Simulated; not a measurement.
# Se4SnCdCu2, r2SCAN with spin-orbit coupling: a self-consistent calculation at fixed positions

Program: an electronic-structure code (development build), plane waves with its own PAW datasets. The cell matches entry 1531985 of the Crystallography Open Database, at 1.025 times its volume per atom.

## Input

Lengths are in Å, energies in eV and positions fractional. Keys for the starting density, mixing and convergence are left out.

```yaml
crystal:
  lattice:
    - [0.0, 5.881815, 0.0]
    - [5.881815, 0.0, 0.0]
    - [2.940907, 2.940907, -5.748978]
  atoms:
    - { symbol: Se, position: [0.39975, 0.39975, 0.7247] }
    - { symbol: Se, position: [0.60025, 0.12445, 0.2753] }
    - { symbol: Se, position: [0.87555, 0.87555, 0.7247] }
    - { symbol: Se, position: [0.12445, 0.60025, 0.2753] }
    - { symbol: Sn, position: [0.5, 0.5, 0.0] }
    - { symbol: Cd, position: [0.0, 0.0, 0.0] }
    - { symbol: Cu, position: [0.75, 0.25, 0.5], spin: 1, spin_axis: [0.41446, 0.41446, -0.81021] }
    - { symbol: Cu, position: [0.25, 0.75, 0.5], spin: 1, spin_axis: [0.41446, 0.41446, -0.81021] }
kpoints:
  mp_grid: { grid: [4, 4, 3], shift: [0.0, 0.0, 0.0] }
magnetization:
  noncollinear: true
  spin_orbit: true
scf:
  occupations: { method: fermi_dirac }
hamiltonian:
  pseudopotentials: { kind: paw_fr }
  xc: r2scan
basis:
  ecutwfc: 500
```

## Result

- Free energy: -49450.5385 eV per cell, -6181.3173 eV per atom (its zero depends on the PAW datasets)
- Energy extrapolated to zero smearing: -49450.5306 eV per cell
- Valence electrons: 136
- k-points at the start of the run: 26
- Spin: spinor wavefunctions, with every site's spin moment under 0.01 μB

Electrons near each atom are the smooth valence density's integral over a sphere (radii in Å: Se 1.40, Sn 1.40, Cd 1.40, Cu 1.40). The spheres may overlap, only waves up to 11 Å⁻¹ are summed, and the values aren't ionic charges.

| Atom | Electrons |
|---|---|
| Se 1 | 15.15 |
| Se 2 | 15.15 |
| Se 3 | 15.15 |
| Se 4 | 15.15 |
| Sn 5 | 12.34 |
| Cd 6 | 18.68 |
| Cu 7 | 18.54 |
| Cu 8 | 18.54 |

Long-wave Fourier components of the smooth valence density, as its integral over the cell times exp(-iG·r), in electrons:

| h k l | d, Å | Re | Im |
|---|---|---|---|
| 0 0 1 | 5.749 | -14.8 | 0.00 |
| 0 1 0 | 5.236 | 3.23 | 0.00 |
| 1 0 0 | 5.236 | 3.23 | 0.00 |
| 0 1 1 | 5.236 | 3.23 | 0.00 |
| 1 0 1 | 5.236 | 3.23 | 0.00 |
| 1 -1 0 | 4.159 | -6.52 | 0.00 |
| 1 1 1 | 4.159 | -6.52 | 0.00 |
| 1 1 0 | 3.370 | 53.8 | 45.9 |
| 1 -1 1 | 3.370 | 53.8 | 45.9 |
| 1 -1 -1 | 3.370 | 53.8 | -45.9 |
| 1 1 2 | 3.370 | 53.8 | -45.9 |
| 0 1 -1 | 3.211 | 8.51 | 0.00 |
| 1 0 -1 | 3.211 | 8.51 | 0.00 |
| 0 1 2 | 3.211 | 8.51 | 0.00 |

This state isn't known to be the ground state.
